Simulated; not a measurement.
# Se2Sn2Hg2, a composed functional: a self-consistent calculation at fixed positions

Program: an electronic-structure code (development build), plane waves with its own PAW datasets. The cell is a known structure type with other elements put in, then strained and with its atoms displaced. It was generated, and needn't be a real material.

## Input

Lengths are in Å, energies in eV and positions fractional. Keys for the starting density, mixing and convergence are left out.

```yaml
crystal:
  lattice:
    - [2.388362, 4.297028, -0.086936]
    - [-2.322058, 4.258747, -0.069328]
    - [-0.028742, -0.147267, 7.968792]
  atoms:
    - { symbol: Se, position: [0.991716, 0.971991, 0.031253] }
    - { symbol: Se, position: [0.027002, 0.027721, 0.525736] }
    - { symbol: Sn, position: [0.666928, 0.62518, 0.782971] }
    - { symbol: Sn, position: [0.323668, 0.354222, 0.303244] }
    - { symbol: Hg, position: [0.652974, 0.651119, 0.212881] }
    - { symbol: Hg, position: [0.28753, 0.361143, 0.722827] }
kpoints:
  mp_grid: { grid: [4, 5, 3], shift: [0.5, 0.5, 0.5] }
magnetization:
  spin_polarized: false
scf:
  occupations: { method: cold, width: 0.0184 }
  lower_state_search: "off"
hamiltonian:
  pseudopotentials: { kind: paw }
  xc: { exchange: { pbe: 0.24, rpbe: 0.76 }, correlation: lda }
basis:
  ecutwfc: 420
```

## Result

- Free energy: -51036.6323 eV per cell, -8506.1054 eV per atom (its zero depends on the PAW datasets)
- Energy extrapolated to zero smearing: -51036.6323 eV per cell
- Valence electrons: 100
- k-points at the start of the run: 30
- Spin: not polarised

Electrons near each atom are the smooth valence density's integral over a sphere (radii in Å: Se 1.40, Sn 1.40, Hg 1.40). The spheres may overlap, only waves up to 11 Å⁻¹ are summed, and the values aren't ionic charges.

| Atom | Electrons |
|---|---|
| Se 1 | 14.88 |
| Se 2 | 14.91 |
| Sn 3 | 12.10 |
| Sn 4 | 12.06 |
| Hg 5 | 18.65 |
| Hg 6 | 18.68 |

Long-wave Fourier components of the smooth valence density, as its integral over the cell times exp(-iG·r), in electrons:

| h k l | d, Å | Re | Im |
|---|---|---|---|
| 0 0 1 | 7.965 | -0.50 | 0.14 |
| 1 1 0 | 4.275 | 3.45 | -4.30 |
| 1 0 0 | 4.153 | 3.73 | -4.14 |
| 0 1 0 | 4.098 | -6.56 | -0.10 |
| 0 0 2 | 3.982 | -20.8 | -10.5 |
| 1 1 -1 | 3.826 | 8.33 | -0.23 |
| 1 0 -1 | 3.719 | -10.8 | 8.63 |
| 1 1 1 | 3.711 | -5.16 | -5.69 |
| 0 1 -1 | 3.662 | -9.43 | 15.1 |
| 1 0 1 | 3.647 | 9.07 | 15.8 |
| 0 1 1 | 3.627 | 9.54 | 10.1 |
| 1 1 -2 | 2.969 | 38.3 | 7.30 |
| 1 0 -2 | 2.909 | 33.4 | 7.44 |
| 0 1 -2 | 2.873 | 38.9 | 6.45 |

This state isn't known to be the ground state.
